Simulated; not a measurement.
# PbNCa3, PBE: a self-consistent calculation at fixed positions

Program: an electronic-structure code (development build), plane waves with its own PAW datasets. The cell matches entry 1527233 of the Crystallography Open Database, at 1.003 times its volume per atom.

## Input

Lengths are in Å, energies in eV and positions fractional. Keys for the starting density, mixing and convergence are left out.

```yaml
crystal:
  lattice:
    - [4.959851, 0.0, 0.0]
    - [0.0, 4.959851, 0.0]
    - [0.0, 0.0, 4.959851]
  atoms:
    - { symbol: Pb, position: [0.5, 0.5, 0.5] }
    - { symbol: "N", position: [0.0, 0.0, 0.0] }
    - { symbol: Ca, position: [0.0, 0.5, 0.5] }
    - { symbol: Ca, position: [0.5, 0.0, 0.5] }
    - { symbol: Ca, position: [0.5, 0.5, 0.0] }
kpoints:
  mp_grid: { grid: [4, 4, 4], shift: [0.5, 0.5, 0.5] }
magnetization:
  spin_polarized: false
scf:
  occupations: { method: fermi_dirac }
  lower_state_search: "off"
hamiltonian:
  pseudopotentials: { kind: paw }
  xc: pbe
basis:
  ecutwfc: 420
```

## Result

- Free energy: -17731.7164 eV per cell, -3546.3433 eV per atom (its zero depends on the PAW datasets)
- Energy extrapolated to zero smearing: -17731.6557 eV per cell
- Valence electrons: 49
- k-points at the start of the run: 4
- Spin: not polarised

Electrons near each atom are the smooth valence density's integral over a sphere (radii in Å: Pb 1.40, N 1.02, Ca 1.40). The spheres may overlap, only waves up to 11 Å⁻¹ are summed, and the values aren't ionic charges.

| Atom | Electrons |
|---|---|
| Pb 1 | 13.03 |
| N 2 | 4.26 |
| Ca 3 | 8.85 |
| Ca 4 | 8.85 |
| Ca 5 | 8.85 |

Long-wave Fourier components of the smooth valence density, as its integral over the cell times exp(-iG·r), in electrons:

| h k l | d, Å | Re | Im |
|---|---|---|---|
| 0 0 1 | 4.960 | -14.2 | 0.00 |
| 0 1 0 | 4.960 | -14.2 | 0.00 |
| 1 0 0 | 4.960 | -14.2 | 0.00 |
| 0 1 1 | 3.507 | 6.44 | 0.00 |
| 0 1 -1 | 3.507 | 6.44 | 0.00 |
| 1 0 1 | 3.507 | 6.44 | 0.00 |
| 1 0 -1 | 3.507 | 6.44 | 0.00 |
| 1 1 0 | 3.507 | 6.44 | 0.00 |
| 1 -1 0 | 3.507 | 6.44 | 0.00 |
| 1 1 1 | 2.864 | 12.3 | 0.00 |
| 1 1 -1 | 2.864 | 12.3 | 0.00 |
| 1 -1 1 | 2.864 | 12.3 | 0.00 |
| 1 -1 -1 | 2.864 | 12.3 | 0.00 |
| 0 0 2 | 2.480 | 22.6 | 0.00 |

This state isn't known to be the ground state.
